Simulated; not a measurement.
# Cd4Cl16Ni4, a composed functional: a self-consistent calculation at fixed positions

Program: an electronic-structure code (development build), plane waves with its own PAW datasets. The cell is a crystal's, with a point defect. It was generated, and needn't be a real material.

## Input

Lengths are in Å, energies in eV and positions fractional. Keys for the starting density, mixing and convergence are left out.

```yaml
crystal:
  lattice:
    - [-3.202359, 9.622046, 6.313656]
    - [6.474343, 0.022421, 0.001219]
    - [3.247201, 3.20373, -6.284899]
  atoms:
    - { symbol: Cd, position: [0.151681, 0.253395, 0.640896] }
    - { symbol: Cd, position: [0.635986, 0.2375, 0.168952] }
    - { symbol: Cd, position: [0.36168, 0.741625, 0.881861] }
    - { symbol: Cd, position: [0.873741, 0.723612, 0.363762] }
    - { symbol: Cl, position: [0.242468, 0.981157, 0.238429] }
    - { symbol: Ni, position: [0.749878, 0.001519, 0.761307] }
    - { symbol: Ni, position: [0.989992, 0.506614, 0.013612] }
    - { symbol: Ni, position: [0.497807, 0.475858, 0.497016] }
    - { symbol: Cl, position: [0.410933, 0.286499, 0.169545] }
    - { symbol: Cl, position: [0.908114, 0.29456, 0.635014] }
    - { symbol: Cl, position: [0.152048, 0.480374, 0.860549] }
    - { symbol: Ni, position: [0.645985, 0.41013, 0.40349] }
    - { symbol: Cl, position: [0.206824, 0.94425, 0.973294] }
    - { symbol: Cl, position: [0.708061, 0.949816, 0.45672] }
    - { symbol: Cl, position: [0.475475, 0.783488, 0.215499] }
    - { symbol: Cl, position: [0.000996, 0.798311, 0.766699] }
    - { symbol: Cl, position: [0.337974, 0.571523, 0.587877] }
    - { symbol: Cl, position: [0.842142, 0.511937, 0.116283] }
    - { symbol: Cl, position: [0.110701, 0.67834, 0.363683] }
    - { symbol: Cl, position: [0.607331, 0.699051, 0.83474] }
    - { symbol: Cl, position: [0.021625, 0.181853, 0.261856] }
    - { symbol: Cl, position: [0.527191, 0.16289, 0.794354] }
    - { symbol: Cl, position: [0.273138, 0.06189, 0.52423] }
    - { symbol: Cl, position: [0.785441, 0.053242, 0.016782] }
kpoints:
  mp_grid: { grid: [2, 3, 3], shift: [0.5, 0.0, 0.5] }
magnetization:
  spin_polarized: false
scf:
  occupations: { method: fermi_dirac }
  lower_state_search: "off"
hamiltonian:
  pseudopotentials: { kind: paw }
  xc: { exchange: { b88: 0.75, rpw86: 0.25 }, correlation: lyp }
basis:
  ecutwfc: 420
```

## Result

- Free energy: -73927.2678 eV per cell, -3080.3028 eV per atom (its zero depends on the PAW datasets)
- Energy extrapolated to zero smearing: -73926.9980 eV per cell
- Valence electrons: 264
- k-points at the start of the run: 9
- Spin: not polarised

Electrons near each atom are the smooth valence density's integral over a sphere (radii in Å: Cd 1.40, Cl 1.28, Ni 1.38). The spheres may overlap, only waves up to 11 Å⁻¹ are summed, and the values aren't ionic charges.

| Atom | Electrons |
|---|---|
| Cd 1 | 18.55 |
| Cd 2 | 18.66 |
| Cd 3 | 18.44 |
| Cd 4 | 18.46 |
| Cl 5 | 6.28 |
| Ni 6 | 17.67 |
| Ni 7 | 17.88 |
| Ni 8 | 17.36 |
| Cl 9 | 6.15 |
| Cl 10 | 6.19 |
| Cl 11 | 6.22 |
| Ni 12 | 17.24 |
| Cl 13 | 6.28 |
| Cl 14 | 6.23 |
| Cl 15 | 6.22 |
| Cl 16 | 6.34 |
| Cl 17 | 6.24 |
| Cl 18 | 6.32 |
| Cl 19 | 6.24 |
| Cl 20 | 6.22 |
| Cl 21 | 6.22 |
| Cl 22 | 6.18 |
| Cl 23 | 6.19 |
| Cl 24 | 6.29 |

Long-wave Fourier components of the smooth valence density, as its integral over the cell times exp(-iG·r), in electrons:

| h k l | d, Å | Re | Im |
|---|---|---|---|
| 1 0 0 | 11.448 | -6.35 | 17.2 |
| 0 0 1 | 7.007 | -8.85 | -0.45 |
| 1 0 -1 | 6.293 | -15.6 | -10.6 |
| 0 1 0 | 5.758 | -21.3 | -7.97 |
| 1 -1 -1 | 5.756 | 1.38 | 7.93 |
| 2 0 0 | 5.724 | -2.83 | -12.3 |
| 1 0 1 | 5.704 | 37.7 | 0.22 |
| 0 1 1 | 5.645 | 6.90 | 32.0 |
| 1 -1 0 | 5.616 | -7.58 | -4.68 |
| 1 1 0 | 4.774 | 11.3 | 11.9 |
| 2 -1 -1 | 4.754 | -10.1 | 10.1 |
| 2 0 -1 | 4.693 | 6.50 | 28.8 |
| 1 1 1 | 4.572 | -12.3 | -9.79 |
| 2 -1 0 | 4.540 | 3.65 | -2.79 |

This state isn't known to be the ground state.
